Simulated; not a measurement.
# SeC2OAsH7, r2SCAN: a self-consistent calculation at fixed positions

Program: an electronic-structure code (development build), plane waves with its own PAW datasets. The system is an isolated atom, molecule or cluster in a periodic box.

## Input

Lengths are in Å, energies in eV and positions fractional. Keys for the starting density, mixing and convergence are left out.

```yaml
crystal:
  lattice:
    - [13.430305, 0.0, 0.0]
    - [0.0, 14.641725, 0.0]
    - [0.0, 0.0, 16.755875]
  atoms:
    - { symbol: Se, position: [0.427085279, 0.525435879, 0.537118908] }
    - { symbol: C, position: [0.553537952, 0.57813417, 0.502507123] }
    - { symbol: O, position: [0.543990435, 0.638283252, 0.437699327] }
    - { symbol: C, position: [0.535722464, 0.585500286, 0.365655473] }
    - { symbol: As, position: [0.494412142, 0.449134955, 0.650905048] }
    - { symbol: H, position: [0.599596406, 0.524373327, 0.478098285] }
    - { symbol: H, position: [0.587523653, 0.614495264, 0.54729486] }
    - { symbol: H, position: [0.60565623, 0.553875298, 0.350689404] }
    - { symbol: H, position: [0.524316964, 0.629293017, 0.316077622] }
    - { symbol: H, position: [0.48211005, 0.538594428, 0.367911076] }
    - { symbol: H, position: [0.39434377, 0.415582265, 0.683922378] }
    - { symbol: H, position: [0.527567176, 0.361716748, 0.607896488] }
kpoints:
  mp_grid: { grid: [1, 1, 1], shift: [0.0, 0.0, 0.0] }
magnetization:
  spin_polarized: false
scf:
  occupations: { method: fermi_dirac }
  lower_state_search: "off"
hamiltonian:
  pseudopotentials: { kind: paw }
  xc: r2scan
basis:
  ecutwfc: 500
```

## Result

- Free energy: -11524.6493 eV per cell, -960.3874 eV per atom (its zero depends on the PAW datasets)
- Energy extrapolated to zero smearing: -11524.6493 eV per cell
- Valence electrons: 52
- k-points at the start of the run: 1
- Spin: not polarised

Electrons near each atom are the smooth valence density's integral over a sphere (radii in Å: Se 1.40, C 1.06, O 0.95, As 1.40, H 0.66). The spheres may overlap, only waves up to 11 Å⁻¹ are summed, and the values aren't ionic charges.

| Atom | Electrons |
|---|---|
| Se 1 | 15.19 |
| C 2 | 4.73 |
| O 3 | 5.97 |
| C 4 | 4.89 |
| As 5 | 14.31 |
| H 6 | 0.91 |
| H 7 | 0.97 |
| H 8 | 0.91 |
| H 9 | 0.92 |
| H 10 | 1.02 |
| H 11 | 0.69 |
| H 12 | 0.69 |

Long-wave Fourier components of the smooth valence density, as its integral over the cell times exp(-iG·r), in electrons:

| h k l | d, Å | Re | Im |
|---|---|---|---|
| 0 0 1 | 16.756 | -40.8 | 9.77 |
| 0 1 0 | 14.642 | -45.7 | 7.15 |
| 1 0 0 | 13.430 | -47.8 | -2.47 |
| 0 1 1 | 11.025 | 43.9 | -17.7 |
| 0 1 -1 | 11.025 | 27.8 | 2.40 |
| 1 0 1 | 10.479 | 41.3 | -6.81 |
| 1 0 -1 | 10.479 | 33.1 | 11.7 |
| 1 1 0 | 9.897 | 39.9 | -3.02 |
| 1 -1 0 | 9.897 | 44.2 | 9.65 |
| 1 1 1 | 8.522 | -42.3 | 14.1 |
| 1 1 -1 | 8.522 | -19.8 | -6.81 |
| 1 -1 1 | 8.522 | -30.1 | -1.39 |
| 1 -1 -1 | 8.522 | -38.3 | -18.8 |
| 0 0 2 | 8.378 | 16.7 | -11.8 |

This state isn't known to be the ground state.
